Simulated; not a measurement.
# PdPtF6Tl2Pr6, r2SCAN: a self-consistent calculation at fixed positions

Program: an electronic-structure code (development build), plane waves with its own PAW datasets. The cell is a stack of two films. It was generated, and needn't be a real material.

## Input

Lengths are in Å, energies in eV and positions fractional. Keys for the starting density, mixing and convergence are left out.

```yaml
crystal:
  lattice:
    - [4.992621, -0.051573, -0.067967]
    - [-0.054418, 5.391669, -0.032196]
    - [-0.18899, -0.08484, 13.371873]
  atoms:
    - { symbol: Pd, position: [0.809882, 0.154007, 0.09625] }
    - { symbol: Pt, position: [0.304197, 0.67516, 0.093739] }
    - { symbol: F, position: [0.152065, 0.967093, 0.052484] }
    - { symbol: F, position: [0.155868, 0.69621, 0.221163] }
    - { symbol: F, position: [0.609299, 0.837009, 0.140072] }
    - { symbol: F, position: [0.452719, 0.378017, 0.135688] }
    - { symbol: F, position: [0.972581, 0.219039, 0.238606] }
    - { symbol: F, position: [0.004888, 0.51788, 0.043037] }
    - { symbol: Tl, position: [0.947029, 0.585087, 0.565123] }
    - { symbol: Tl, position: [0.947377, 0.588935, 0.901618] }
    - { symbol: Pr, position: [0.456442, 0.597607, 0.411223] }
    - { symbol: Pr, position: [0.458252, 0.586953, 0.727682] }
    - { symbol: Pr, position: [0.442768, 0.071391, 0.561475] }
    - { symbol: Pr, position: [0.45176, 0.094079, 0.903444] }
    - { symbol: Pr, position: [0.941394, 0.064269, 0.411941] }
    - { symbol: Pr, position: [0.947651, 0.070646, 0.727248] }
kpoints:
  mp_grid: { grid: [4, 4, 2], shift: [0.5, 0.5, 0.5] }
magnetization:
  spin_polarized: false
scf:
  occupations: { method: cold, width: 0.1899 }
hamiltonian:
  pseudopotentials: { kind: paw }
  xc: r2scan
basis:
  ecutwfc: 500
```

## Result

- Free energy: -88976.8032 eV per cell, -5561.0502 eV per atom (its zero depends on the PAW datasets)
- Energy extrapolated to zero smearing: -88976.7224 eV per cell
- Valence electrons: 182
- k-points at the start of the run: 16
- Spin: not polarised

Electrons near each atom are the smooth valence density's integral over a sphere (radii in Å: Pd 1.40, Pt 1.40, F 0.96, Tl 1.40, Pr 1.40). The spheres may overlap, only waves up to 11 Å⁻¹ are summed, and the values aren't ionic charges.

| Atom | Electrons |
|---|---|
| Pd 1 | 17.25 |
| Pt 2 | 18.36 |
| F 3 | 6.85 |
| F 4 | 6.78 |
| F 5 | 6.84 |
| F 6 | 6.79 |
| F 7 | 6.71 |
| F 8 | 6.95 |
| Tl 9 | 11.48 |
| Tl 10 | 11.52 |
| Pr 11 | 10.42 |
| Pr 12 | 10.45 |
| Pr 13 | 10.59 |
| Pr 14 | 10.37 |
| Pr 15 | 10.43 |
| Pr 16 | 10.49 |

Long-wave Fourier components of the smooth valence density, as its integral over the cell times exp(-iG·r), in electrons:

| h k l | d, Å | Re | Im |
|---|---|---|---|
| 0 0 1 | 13.367 | 25.8 | -12.7 |
| 0 0 2 | 6.684 | 19.6 | -36.3 |
| 0 1 0 | 5.391 | 0.07 | 7.37 |
| 0 1 -1 | 5.021 | -1.73 | 2.07 |
| 1 0 0 | 4.990 | 10.9 | -5.13 |
| 0 1 1 | 4.977 | -0.69 | 0.57 |
| 1 0 -1 | 4.719 | 8.36 | -1.02 |
| 1 0 1 | 4.633 | -0.46 | -8.34 |
| 0 0 3 | 4.456 | -17.2 | -30.6 |
| 0 1 -2 | 4.222 | -2.53 | 3.39 |
| 0 1 2 | 4.170 | 3.24 | 2.72 |
| 1 0 -2 | 4.053 | 4.11 | -2.92 |
| 1 0 2 | 3.946 | -1.61 | 1.26 |
| 1 -1 0 | 3.700 | -19.7 | 18.9 |

This state isn't known to be the ground state.
